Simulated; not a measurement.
# Mo10Pb4Ag2, PBE: a self-consistent calculation at fixed positions

Program: an electronic-structure code (development build), plane waves with its own PAW datasets. The cell is disordered. It was generated, and needn't be a real material.

## Input

Lengths are in Å, energies in eV and positions fractional. Keys for the starting density, mixing and convergence are left out.

```yaml
crystal:
  lattice:
    - [7.069221, -1.21867, -0.490574]
    - [-0.622034, 5.734384, 0.806376]
    - [0.991104, -1.197773, 7.827453]
  atoms:
    - { symbol: Mo, position: [0.443888, 0.795733, 0.106532] }
    - { symbol: Mo, position: [0.881278, 0.450026, 0.796949] }
    - { symbol: Mo, position: [0.871595, 0.994713, 0.283655] }
    - { symbol: Mo, position: [0.057863, 0.755138, 0.049089] }
    - { symbol: Pb, position: [0.756421, 0.84612, 0.876058] }
    - { symbol: Pb, position: [0.181994, 0.356649, 0.158803] }
    - { symbol: Pb, position: [0.708844, 0.076439, 0.593406] }
    - { symbol: Pb, position: [0.904271, 0.475543, 0.359454] }
    - { symbol: Ag, position: [0.549266, 0.195279, 0.303165] }
    - { symbol: Ag, position: [0.291971, 0.639954, 0.792593] }
    - { symbol: Mo, position: [0.504088, 0.169567, 0.879173] }
    - { symbol: Mo, position: [0.608488, 0.565497, 0.609631] }
    - { symbol: Mo, position: [0.349426, 0.778267, 0.46229] }
    - { symbol: Mo, position: [0.254045, 0.285563, 0.508088] }
    - { symbol: Mo, position: [0.120925, 0.161084, 0.845429] }
    - { symbol: Mo, position: [0.99322, 0.844359, 0.584479] }
kpoints:
  mp_grid: { grid: [3, 3, 3], shift: [0.0, 0.0, 0.5] }
magnetization:
  spin_polarized: false
scf:
  occupations: { method: fermi_dirac }
  lower_state_search: "off"
hamiltonian:
  pseudopotentials: { kind: paw }
  xc: pbe
basis:
  ecutwfc: 420
```

## Result

- Free energy: -112347.3855 eV per cell, -7021.7116 eV per atom (its zero depends on the PAW datasets)
- Energy extrapolated to zero smearing: -112347.1039 eV per cell
- Valence electrons: 234
- k-points at the start of the run: 14
- Spin: not polarised

Electrons near each atom are the smooth valence density's integral over a sphere (radii in Å: Mo 1.40, Pb 1.40, Ag 1.40). The spheres may overlap, only waves up to 11 Å⁻¹ are summed, and the values aren't ionic charges.

| Atom | Electrons |
|---|---|
| Mo 1 | 12.56 |
| Mo 2 | 12.70 |
| Mo 3 | 12.55 |
| Mo 4 | 12.60 |
| Pb 5 | 12.48 |
| Pb 6 | 12.35 |
| Pb 7 | 12.49 |
| Pb 8 | 12.36 |
| Ag 9 | 18.27 |
| Ag 10 | 18.29 |
| Mo 11 | 12.46 |
| Mo 12 | 12.67 |
| Mo 13 | 12.49 |
| Mo 14 | 12.48 |
| Mo 15 | 12.70 |
| Mo 16 | 12.80 |

Long-wave Fourier components of the smooth valence density, as its integral over the cell times exp(-iG·r), in electrons:

| h k l | d, Å | Re | Im |
|---|---|---|---|
| 0 0 1 | 7.954 | -10.1 | 15.3 |
| 1 0 0 | 6.880 | 0.73 | -5.40 |
| 0 1 0 | 5.589 | 4.58 | 4.52 |
| 1 0 1 | 5.413 | 5.57 | -9.88 |
| 1 -1 0 | 5.092 | -11.3 | 8.94 |
| 1 0 -1 | 5.017 | 6.30 | -15.2 |
| 0 1 -1 | 4.579 | 16.9 | 19.0 |
| 0 1 1 | 4.567 | -11.8 | -0.52 |
| 1 -1 1 | 4.409 | -7.10 | 16.2 |
| 1 -1 -1 | 4.178 | -0.66 | -5.98 |
| 0 0 2 | 3.977 | -11.3 | 16.7 |
| 1 1 0 | 3.843 | -1.78 | 23.4 |
| 1 0 2 | 3.564 | -6.96 | -12.8 |
| 1 1 1 | 3.517 | -2.34 | 8.14 |

This state isn't known to be the ground state.
